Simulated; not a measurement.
# Mg8F15N, r2SCAN: a self-consistent calculation at fixed positions

Program: an electronic-structure code (development build), plane waves with its own PAW datasets. The cell is a crystal's, with a point defect. It was generated, and needn't be a real material.

## Input

Lengths are in Å, energies in eV and positions fractional. Keys for the starting density, mixing and convergence are left out.

```yaml
crystal:
  lattice:
    - [4.59116709, 4.59116709, 0.0]
    - [-4.59116709, 4.59116709, 0.0]
    - [0.0, 0.0, 6.06034056]
  atoms:
    - { symbol: Mg, position: [0.0, 0.0, 0.0] }
    - { symbol: Mg, position: [0.0, 0.0, 0.5] }
    - { symbol: Mg, position: [0.5, 0.5, 0.0] }
    - { symbol: Mg, position: [0.5, 0.5, 0.5] }
    - { symbol: Mg, position: [0.5, 0.0, 0.25] }
    - { symbol: Mg, position: [0.5, 0.0, 0.75] }
    - { symbol: Mg, position: [0.0, 0.5, 0.25] }
    - { symbol: Mg, position: [0.0, 0.5, 0.75] }
    - { symbol: F, position: [0.304, 0.0, 0.0] }
    - { symbol: F, position: [0.304, 0.0, 0.5] }
    - { symbol: F, position: [0.804, 0.5, 0.0] }
    - { symbol: F, position: [0.804, 0.5, 0.5] }
    - { symbol: F, position: [0.696, 0.0, 0.0] }
    - { symbol: F, position: [0.696, 0.0, 0.5] }
    - { symbol: F, position: [0.196, 0.5, 0.0] }
    - { symbol: F, position: [0.196, 0.5, 0.5] }
    - { symbol: F, position: [0.5, 0.696, 0.25] }
    - { symbol: F, position: [0.5, 0.696, 0.75] }
    - { symbol: F, position: [0.0, 0.196, 0.25] }
    - { symbol: F, position: [0.0, 0.196, 0.75] }
    - { symbol: F, position: [0.5, 0.304, 0.25] }
    - { symbol: F, position: [0.5, 0.304, 0.75] }
    - { symbol: F, position: [0.0, 0.804, 0.25] }
    - { symbol: "N", position: [0.0, 0.804, 0.75], spin: 2.0 }
kpoints:
  mp_grid: { grid: [3, 3, 3], shift: [0.5, 0.5, 0.0] }
magnetization:
  spin_polarized: true
scf:
  occupations: { method: fermi_dirac, width: 0.0956 }
hamiltonian:
  pseudopotentials: { kind: paw }
  xc: r2scan
basis:
  ecutwfc: 500
```

## Result

- Free energy: -27981.8328 eV per cell, -1165.9097 eV per atom (its zero depends on the PAW datasets)
- Energy extrapolated to zero smearing: -27981.8326 eV per cell
- Valence electrons: 190
- k-points at the start of the run: 8
- Spin: collinear
- Total spin moment of the cell: about 2.0 μB

Electrons near each atom are the smooth valence density's integral over a sphere (radii in Å: Mg 1.40, F 0.96, N 1.02). The spheres may overlap, only waves up to 11 Å⁻¹ are summed, and the values aren't ionic charges. The spin moments are the program's own, from other spheres that don't overlap.

| Atom | Electrons | Spin moment, μB |
|---|---|---|
| Mg 1 | 10.04 | 0.01 |
| Mg 2 | 10.04 | 0.01 |
| Mg 3 | 9.97 | 0.00 |
| Mg 4 | 9.97 | 0.00 |
| Mg 5 | 9.97 | 0.00 |
| Mg 6 | 9.97 | 0.00 |
| Mg 7 | 9.97 | 0.00 |
| Mg 8 | 10.12 | 0.00 |
| F 9 | 6.81 | 0.01 |
| F 10 | 6.81 | 0.01 |
| F 11 | 6.81 | 0.01 |
| F 12 | 6.81 | 0.01 |
| F 13 | 6.81 | 0.01 |
| F 14 | 6.81 | 0.01 |
| F 15 | 6.81 | 0.01 |
| F 16 | 6.81 | 0.01 |
| F 17 | 6.81 | 0.00 |
| F 18 | 6.81 | 0.00 |
| F 19 | 6.81 | 0.00 |
| F 20 | 6.82 | 0.00 |
| F 21 | 6.81 | 0.00 |
| F 22 | 6.81 | 0.00 |
| F 23 | 6.81 | 0.01 |
| N 24 | 4.60 | 1.35 |

Long-wave Fourier components of the smooth valence density, as its integral over the cell times exp(-iG·r), in electrons:

| h k l | d, Å | Re | Im |
|---|---|---|---|
| 0 1 0 | 6.493 | -0.73 | -2.00 |
| 1 0 0 | 6.493 | -2.02 | 0.00 |
| 0 0 1 | 6.060 | 0.00 | -2.03 |
| 1 1 0 | 4.591 | -0.71 | -2.02 |
| 1 -1 0 | 4.591 | -0.71 | 2.02 |
| 0 1 1 | 4.430 | 2.02 | -0.72 |
| 0 1 -1 | 4.430 | -2.02 | 0.72 |
| 1 0 1 | 4.430 | 0.00 | -2.04 |
| 1 0 -1 | 4.430 | 0.00 | 2.04 |
| 1 1 1 | 3.660 | 2.01 | -0.72 |
| 1 1 -1 | 3.660 | -2.01 | 0.72 |
| 1 -1 1 | 3.660 | -2.01 | -0.72 |
| 1 -1 -1 | 3.660 | 2.01 | 0.72 |
| 0 2 0 | 3.246 | 70.3 | -1.48 |

This state isn't known to be the ground state.
